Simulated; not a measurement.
# LaRh3Si, HSE06: a self-consistent calculation at fixed positions

Program: an electronic-structure code (development build), plane waves with its own PAW datasets. The cell is a known structure type with other elements put in, then strained and with its atoms displaced. It was generated, and needn't be a real material.

## Input

Lengths are in Å, energies in eV and positions fractional. Keys for the starting density, mixing and convergence are left out.

```yaml
crystal:
  lattice:
    - [4.414787, -0.004852, 0.013495]
    - [-0.004852, 4.415353, 0.012319]
    - [0.013495, 0.012319, 4.430289]
  atoms:
    - { symbol: La, position: [0.009886, 0.039627, 0.97475] }
    - { symbol: Rh, position: [0.021353, 0.495461, 0.497663] }
    - { symbol: Rh, position: [0.511493, 0.990625, 0.485946] }
    - { symbol: Rh, position: [0.544794, 0.517207, 0.987893] }
    - { symbol: Si, position: [0.484841, 0.480274, 0.474015] }
kpoints:
  mp_grid: { grid: [3, 3, 3], shift: [0, 0, 0] }
magnetization:
  spin_polarized: false
scf:
  occupations: { method: fermi_dirac }
hamiltonian:
  pseudopotentials: { kind: paw }
  xc: hse06
basis:
  ecutwfc: 420
```

## Result

The hybrid ran on the mesh above. Its free energy and density were then corrected to a 4×4×4 mesh, by adding the change that a PBE run showed between the two meshes.

- Free energy: -26108.9710 eV per cell, -5221.7942 eV per atom (its zero depends on the PAW datasets)
- Valence electrons: 66
- k-points at the start of the run: 14
- Spin: not polarised

Electrons near each atom are the smooth valence density's integral over a sphere (radii in Å: La 1.40, Rh 1.40, Si 1.40). The spheres may overlap, only waves up to 11 Å⁻¹ are summed, and the values aren't ionic charges.

| Atom | Electrons |
|---|---|
| La 1 | 8.19 |
| Rh 2 | 16.62 |
| Rh 3 | 16.56 |
| Rh 4 | 16.55 |
| Si 5 | 5.20 |

Long-wave Fourier components of the smooth valence density, as its integral over the cell times exp(-iG·r), in electrons:

| h k l | d, Å | Re | Im |
|---|---|---|---|
| 0 0 1 | 4.430 | -9.34 | 0.30 |
| 0 1 0 | 4.415 | -9.43 | -0.03 |
| 1 0 0 | 4.415 | -8.85 | 2.30 |
| 1 0 1 | 3.137 | -5.49 | 4.59 |
| 0 1 1 | 3.136 | -5.68 | -0.81 |
| 1 -1 0 | 3.125 | -5.73 | 2.14 |
| 0 1 -1 | 3.119 | -5.90 | 0.79 |
| 1 1 0 | 3.118 | -6.74 | -3.87 |
| 1 0 -1 | 3.118 | -5.16 | 2.80 |
| 1 1 1 | 2.560 | 29.5 | -3.72 |
| 1 -1 1 | 2.554 | 29.6 | -1.84 |
| 1 -1 -1 | 2.553 | 29.2 | -5.74 |
| 1 1 -1 | 2.540 | 28.3 | -7.47 |
| 0 0 2 | 2.215 | 25.1 | 3.46 |

This state isn't known to be the ground state.
